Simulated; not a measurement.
# Na4I4, a composed functional: a self-consistent calculation at fixed positions

Program: an electronic-structure code (development build), plane waves with its own PAW datasets. The cell is a known structure type with other elements put in, then strained and with its atoms displaced. It was generated, and needn't be a real material.

## Input

Lengths are in Å, energies in eV and positions fractional. Keys for the starting density, mixing and convergence are left out.

```yaml
crystal:
  lattice:
    - [7.455152, -0.008634, 0.041941]
    - [-0.005295, 4.77425, -0.005343]
    - [0.043407, -0.009008, 7.624503]
  atoms:
    - { symbol: Na, position: [0.540581, 0.979256, 0.748647] }
    - { symbol: Na, position: [0.008794, 0.517247, 0.741497] }
    - { symbol: Na, position: [0.533263, 0.992267, 0.24925] }
    - { symbol: Na, position: [0.017382, 0.506638, 0.227437] }
    - { symbol: I, position: [0.196903, 0.99648, 0.515811] }
    - { symbol: I, position: [0.343062, 0.503211, 0.98774] }
    - { symbol: I, position: [0.687142, 0.524819, 0.493291] }
    - { symbol: I, position: [0.850178, 0.013219, 0.997511] }
kpoints:
  mp_grid: { grid: [3, 4, 3], shift: [0.0, 0.0, 0.0] }
magnetization:
  spin_polarized: false
scf:
  occupations: { method: tetrahedron }
  lower_state_search: "off"
hamiltonian:
  pseudopotentials: { kind: paw }
  xc: { exchange: pbe, correlation: vwn5 }
basis:
  ecutwfc: 420
```

## Result

- Free energy: -36300.6095 eV per cell, -4537.5762 eV per atom (its zero depends on the PAW datasets)
- Valence electrons: 104
- k-points at the start of the run: 19
- Spin: not polarised

Electrons near each atom are the smooth valence density's integral over a sphere (radii in Å: Na 1.40, I 1.40). The spheres may overlap, only waves up to 11 Å⁻¹ are summed, and the values aren't ionic charges.

| Atom | Electrons |
|---|---|
| Na 1 | 8.21 |
| Na 2 | 8.20 |
| Na 3 | 8.19 |
| Na 4 | 8.19 |
| I 5 | 15.18 |
| I 6 | 15.18 |
| I 7 | 15.19 |
| I 8 | 15.20 |

Long-wave Fourier components of the smooth valence density, as its integral over the cell times exp(-iG·r), in electrons:

| h k l | d, Å | Re | Im |
|---|---|---|---|
| 0 0 1 | 7.624 | 0.72 | 2.42 |
| 1 0 0 | 7.455 | 0.06 | 1.65 |
| 1 0 1 | 5.361 | 3.95 | 0.23 |
| 1 0 -1 | 5.300 | 0.19 | -0.58 |
| 0 1 0 | 4.774 | 0.10 | 4.11 |
| 0 1 -1 | 4.051 | 0.25 | -3.96 |
| 0 1 1 | 4.042 | -1.82 | -2.11 |
| 1 -1 0 | 4.024 | -4.78 | 3.42 |
| 1 1 0 | 4.016 | -6.25 | 0.23 |
| 0 0 2 | 3.812 | 19.8 | -2.13 |
| 2 0 0 | 3.727 | 0.60 | -2.22 |
| 1 -1 1 | 3.571 | 1.78 | 41.7 |
| 1 1 1 | 3.560 | 6.72 | 41.4 |
| 1 -1 -1 | 3.547 | 2.24 | 39.8 |

This state isn't known to be the ground state.
